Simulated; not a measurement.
# Fe2Ge2Pr, r2SCAN: a self-consistent calculation at fixed positions

Program: an electronic-structure code (development build), plane waves with its own PAW datasets. The cell matches entry 1541198 of the Crystallography Open Database, at 0.967 times its volume per atom.

## Input

Lengths are in Å, energies in eV and positions fractional. Keys for the starting density, mixing and convergence are left out.

```yaml
crystal:
  lattice:
    - [-2.01188985, 2.01188985, 5.17929374]
    - [2.01188985, -2.01188985, 5.17929374]
    - [2.01188985, 2.01188985, -5.17929374]
  atoms:
    - { symbol: Fe, position: [0.75, 0.25, 0.5], spin: 4.0 }
    - { symbol: Fe, position: [0.25, 0.75, 0.5], spin: 4.0 }
    - { symbol: Ge, position: [0.372, 0.372, 0.0] }
    - { symbol: Ge, position: [0.628, 0.628, 0.0] }
    - { symbol: Pr, position: [0.0, 0.0, 0.0], spin: 2.0 }
kpoints:
  mp_grid: { grid: [5, 5, 6], shift: [0.0, 0.0, 0.0] }
magnetization:
  spin_polarized: true
scf:
  occupations: { method: fermi_dirac }
hamiltonian:
  pseudopotentials: { kind: paw }
  xc: r2scan
basis:
  ecutwfc: 500
```

## Result

- Free energy: -24528.2593 eV per cell, -4905.6519 eV per atom (its zero depends on the PAW datasets)
- Energy extrapolated to zero smearing: -24528.2029 eV per cell
- Valence electrons: 73
- k-points at the start of the run: 76 (the crystal's symmetry wasn't imposed)
- Spin: collinear
- Total spin moment of the cell: about 7.2 μB

Electrons near each atom are the smooth valence density's integral over a sphere (radii in Å: Fe 1.40, Ge 1.40, Pr 1.40). The spheres may overlap, only waves up to 11 Å⁻¹ are summed, and the values aren't ionic charges. The spin moments are the program's own, from other spheres that don't overlap.

| Atom | Electrons | Spin moment, μB |
|---|---|---|
| Fe 1 | 15.80 | 2.58 |
| Fe 2 | 15.80 | 2.58 |
| Ge 3 | 13.45 | -0.07 |
| Ge 4 | 13.45 | -0.07 |
| Pr 5 | 10.46 | 2.09 |

Long-wave Fourier components of the smooth valence density, as its integral over the cell times exp(-iG·r), in electrons:

| h k l | d, Å | Re | Im |
|---|---|---|---|
| 1 1 -1 | 5.179 | -19.7 | 0.00 |
| 0 1 0 | 3.751 | -7.76 | 0.00 |
| 0 1 -1 | 3.751 | -7.76 | 0.00 |
| 1 0 0 | 3.751 | -7.76 | 0.00 |
| 1 0 -1 | 3.751 | -7.75 | 0.00 |
| 0 0 1 | 2.845 | 1.77 | 0.00 |
| 1 -1 0 | 2.845 | 1.77 | 0.00 |
| 1 2 -2 | 2.620 | 17.9 | 0.00 |
| 1 2 -1 | 2.620 | 17.9 | 0.00 |
| 2 1 -2 | 2.620 | 17.9 | 0.00 |
| 2 1 -1 | 2.620 | 17.9 | 0.00 |
| 2 2 -2 | 2.590 | 7.39 | 0.00 |
| 0 2 -1 | 2.494 | 23.7 | 0.00 |
| 1 1 0 | 2.494 | 23.7 | 0.00 |

A later search on this cell and these settings reached a state 14 meV per atom lower, so the state above isn't the ground state. An open f shell has many self-consistent states, and a run often ends in a higher one.
